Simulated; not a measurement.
# Fe2Cr4S8, PBEsol +U: a self-consistent calculation at fixed positions

Program: an electronic-structure code (development build), plane waves with its own PAW datasets. The cell matches entry 9014102 of the Crystallography Open Database, at 1.046 times its volume per atom.

## Input

Lengths are in Å, energies in eV and positions fractional. Keys for the starting density, mixing and convergence are left out.

```yaml
crystal:
  lattice:
    - [0.0, 5.06289255, 5.06289255]
    - [5.06289255, 0.0, 5.06289255]
    - [5.06289255, 5.06289255, 0.0]
  atoms:
    - { symbol: Fe, position: [0.125, 0.125, 0.125] }
    - { symbol: Fe, position: [0.875, 0.875, 0.875] }
    - { symbol: Cr, position: [0.5, 0.5, 0.5] }
    - { symbol: Cr, position: [0.0, 0.5, 0.5] }
    - { symbol: Cr, position: [0.5, 0.5, 0.0] }
    - { symbol: Cr, position: [0.5, 0.0, 0.5] }
    - { symbol: S, position: [0.25954, 0.25954, 0.25954] }
    - { symbol: S, position: [0.27862, 0.74046, 0.74046] }
    - { symbol: S, position: [0.25954, 0.25954, 0.72138] }
    - { symbol: S, position: [0.74046, 0.27862, 0.74046] }
    - { symbol: S, position: [0.72138, 0.25954, 0.25954] }
    - { symbol: S, position: [0.74046, 0.74046, 0.74046] }
    - { symbol: S, position: [0.25954, 0.72138, 0.25954] }
    - { symbol: S, position: [0.74046, 0.74046, 0.27862] }
kpoints:
  mp_grid: { grid: [3, 3, 3], shift: [0.0, 0.0, 0.0] }
magnetization:
  spin_polarized: false
scf:
  occupations: { method: fermi_dirac }
  lower_state_search: "off"
hamiltonian:
  pseudopotentials: { kind: paw }
  xc: pbesol
  hubbard:
    projectors: all-electron-ortho-atomic
    sites:
      - { species: Cr, l: d, u_eff: 3.43 }
      - { species: Fe, l: d, u_eff: 4.68 }
basis:
  ecutwfc: 420
```

## Result

- Free energy: -29352.0141 eV per cell, -2096.5724 eV per atom (its zero depends on the PAW datasets)
- Energy extrapolated to zero smearing: -29351.6515 eV per cell
- Valence electrons: 136
- k-points at the start of the run: 4
- Spin: not polarised

Electrons near each atom are the smooth valence density's integral over a sphere (radii in Å: Fe 1.40, Cr 1.40, S 1.32). The spheres may overlap, only waves up to 11 Å⁻¹ are summed, and the values aren't ionic charges.

| Atom | Electrons |
|---|---|
| Fe 1 | 15.49 |
| Fe 2 | 15.49 |
| Cr 3 | 13.33 |
| Cr 4 | 13.33 |
| Cr 5 | 13.33 |
| Cr 6 | 13.33 |
| S 7 | 5.35 |
| S 8 | 5.35 |
| S 9 | 5.35 |
| S 10 | 5.35 |
| S 11 | 5.35 |
| S 12 | 5.35 |
| S 13 | 5.35 |
| S 14 | 5.35 |

Eigenvalues of the Hubbard occupation matrices (for one spin):

- Fe 1 3d: 0.49 0.49 0.49 0.97 0.97
- Fe 2 3d: 0.49 0.49 0.49 0.97 0.97
- Cr 3 3d: 0.25 0.25 0.53 0.53 0.92
- Cr 4 3d: 0.25 0.25 0.53 0.53 0.92
- Cr 5 3d: 0.25 0.25 0.53 0.53 0.92
- Cr 6 3d: 0.25 0.25 0.53 0.53 0.92

Long-wave Fourier components of the smooth valence density, as its integral over the cell times exp(-iG·r), in electrons:

| h k l | d, Å | Re | Im |
|---|---|---|---|
| 0 0 1 | 5.846 | -7.72 | 0.00 |
| 0 1 0 | 5.846 | -7.72 | 0.00 |
| 1 0 0 | 5.846 | -7.72 | 0.00 |
| 1 1 1 | 5.846 | 7.72 | 0.00 |
| 1 2 1 | 3.580 | -25.2 | 0.00 |
| 2 1 1 | 3.580 | -25.2 | 0.00 |
| 0 1 -1 | 3.580 | 25.2 | 0.00 |
| 1 0 -1 | 3.580 | 25.2 | 0.00 |
| 1 1 2 | 3.580 | -25.2 | 0.00 |
| 1 -1 0 | 3.580 | 25.2 | 0.00 |
| 0 1 2 | 3.053 | -34.4 | 0.00 |
| 0 2 1 | 3.053 | -34.4 | 0.00 |
| 1 0 2 | 3.053 | -34.4 | 0.00 |
| 1 1 -1 | 3.053 | 34.4 | 0.00 |

A later search on this cell and these settings reached a lower state, so the state above isn't the ground state.
